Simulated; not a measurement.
# H2HfVPbO3, a composed functional +U: a self-consistent calculation at fixed positions

Program: an electronic-structure code (development build), plane waves with its own PAW datasets. The cell is a stack of two films. It was generated, and needn't be a real material.

## Input

Lengths are in Å, energies in eV and positions fractional. Keys for the starting density, mixing and convergence are left out.

```yaml
crystal:
  lattice:
    - [3.645831, 0.024269, -0.003715]
    - [-0.721078, 3.435425, 0.0038]
    - [-0.008998, 0.007733, 8.822819]
  atoms:
    - { symbol: H, position: [0.231302, 0.683977, 0.061709] }
    - { symbol: H, position: [0.541303, 0.409688, 0.189911] }
    - { symbol: Hf, position: [0.882258, 0.062839, 0.124517] }
    - { symbol: V, position: [0.259645, 0.940303, 0.842312], spin: 0.54 }
    - { symbol: Pb, position: [0.773021, 0.415473, 0.554649] }
    - { symbol: O, position: [0.773548, 0.92121, 0.771697] }
    - { symbol: O, position: [0.255072, 0.43546, 0.762169] }
    - { symbol: O, position: [0.251594, 0.919579, 0.412373] }
kpoints:
  mp_grid: { grid: [5, 5, 2], shift: [0.0, 0.0, 0.5] }
magnetization:
  spin_polarized: true
scf:
  occupations: { method: fermi_dirac }
  lower_state_search: "off"
hamiltonian:
  pseudopotentials: { kind: paw }
  xc: { exchange: r2scan, correlation: pbe }
  hubbard:
    projectors: all-electron-ortho-atomic
    sites: [{ species: V, l: d, u_eff: 6.28 }]
basis:
  ecutwfc: 500
```

## Result

- Free energy: -32297.7300 eV per cell, -4037.2162 eV per atom (its zero depends on the PAW datasets)
- Valence electrons: 73
- Spin: collinear
- Total spin moment of the cell: about 0.9 μB

Electrons near each atom are the smooth valence density's integral over a sphere (radii in Å: H 0.66, Hf 1.40, V 1.40, Pb 1.40, O 0.95). The spheres may overlap, only waves up to 11 Å⁻¹ are summed, and the values aren't ionic charges. The spin moments are the program's own, from other spheres that don't overlap.

| Atom | Electrons | Spin moment, μB |
|---|---|---|
| H 1 | 0.65 | 0.00 |
| H 2 | 0.65 | -0.01 |
| Hf 3 | 23.58 | -0.12 |
| V 4 | 12.89 | 1.40 |
| Pb 5 | 11.77 | -0.01 |
| O 6 | 5.77 | -0.14 |
| O 7 | 5.80 | -0.20 |
| O 8 | 5.44 | -0.14 |

Eigenvalues of the Hubbard occupation matrices (spin up; spin down):

- V 4 3d: 0.13 0.17 0.34 0.92 0.96; 0.07 0.08 0.11 0.13 0.23

Long-wave Fourier components of the smooth valence density, as its integral over the cell times exp(-iG·r), in electrons:

| h k l | d, Å | Re | Im |
|---|---|---|---|
| 0 0 1 | 8.823 | 9.38 | 4.48 |
| 0 0 2 | 4.411 | -4.12 | -12.1 |
| 1 0 0 | 3.573 | 14.6 | 6.69 |
| 0 1 0 | 3.440 | 21.3 | -5.16 |
| 1 0 -1 | 3.314 | -2.49 | 8.36 |
| 1 0 1 | 3.310 | 18.8 | -8.22 |
| 0 1 1 | 3.207 | 13.4 | -9.72 |
| 0 1 -1 | 3.203 | 24.2 | 8.33 |
| 0 0 3 | 2.941 | -26.5 | -18.1 |
| 1 0 -2 | 2.779 | -24.4 | 18.6 |
| 1 0 2 | 2.774 | 26.6 | -6.76 |
| 1 -1 0 | 2.769 | 1.46 | 5.52 |
| 0 1 2 | 2.715 | -17.9 | -2.96 |
| 0 1 -2 | 2.710 | 7.95 | -1.95 |

This state isn't known to be the ground state.
